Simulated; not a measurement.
# NBa2, a composed functional: a self-consistent calculation at fixed positions

Program: an electronic-structure code (development build), plane waves with its own PAW datasets. The cell is a crystal's, with a point defect. It was generated, and needn't be a real material.

## Input

Lengths are in Å, energies in eV and positions fractional. Keys for the starting density, mixing and convergence are left out.

```yaml
crystal:
  lattice:
    - [3.89477, 0.037412, 0.004595]
    - [-1.914985, 3.378933, -0.001262]
    - [-0.013803, -2.263061, 7.007076]
  atoms:
    - { symbol: "N", position: [0.521362, 0.046834, 0.515067] }
    - { symbol: Ba, position: [0.290117, 0.524508, 0.731313] }
    - { symbol: Ba, position: [0.762329, 0.506769, 0.267558] }
kpoints:
  mp_grid: { grid: [3, 3, 2], shift: [0, 0, 0] }
magnetization:
  spin_polarized: false
scf:
  occupations: { method: fermi_dirac }
hamiltonian:
  pseudopotentials: { kind: paw }
  xc:
    exchange: pbe
    correlation: pbe
    exx: [{ coeff: 0.171, omega: 0.954 }, { coeff: 0.118 }]
basis:
  ecutwfc: 420
```

## Result

The hybrid ran on the mesh above. Its free energy and density were then corrected to a 5×6×3 mesh, by adding the change that a PBE run showed between the two meshes.

- Free energy: -12289.1156 eV per cell, -4096.3719 eV per atom (its zero depends on the PAW datasets)
- Valence electrons: 25
- k-points at the start of the run: 10
- Spin: not polarised

Electrons near each atom are the smooth valence density's integral over a sphere (radii in Å: N 1.02, Ba 1.40). The spheres may overlap, only waves up to 11 Å⁻¹ are summed, and the values aren't ionic charges.

| Atom | Electrons |
|---|---|
| N 1 | 4.63 |
| Ba 2 | 7.44 |
| Ba 3 | 7.40 |

Long-wave Fourier components of the smooth valence density, as its integral over the cell times exp(-iG·r), in electrons:

| h k l | d, Å | Re | Im |
|---|---|---|---|
| 0 0 1 | 7.008 | -6.70 | 0.48 |
| 0 0 2 | 3.504 | -4.50 | -0.82 |
| 1 0 0 | 3.364 | -4.59 | 0.61 |
| 0 1 -1 | 3.353 | -2.46 | 0.66 |
| 1 -1 0 | 3.308 | -3.58 | -0.62 |
| 1 0 -1 | 3.239 | -3.78 | 1.12 |
| 0 1 0 | 3.233 | -4.17 | -0.31 |
| 1 -1 1 | 3.194 | -3.91 | 0.73 |
| 1 0 1 | 2.862 | 9.58 | -1.80 |
| 0 1 -2 | 2.852 | 9.38 | -0.99 |
| 1 -1 -1 | 2.823 | 9.32 | 0.45 |
| 1 0 -2 | 2.644 | -1.44 | -0.44 |
| 0 1 1 | 2.643 | -2.55 | 1.13 |
| 1 -1 2 | 2.623 | -2.03 | 0.03 |

This state isn't known to be the ground state.
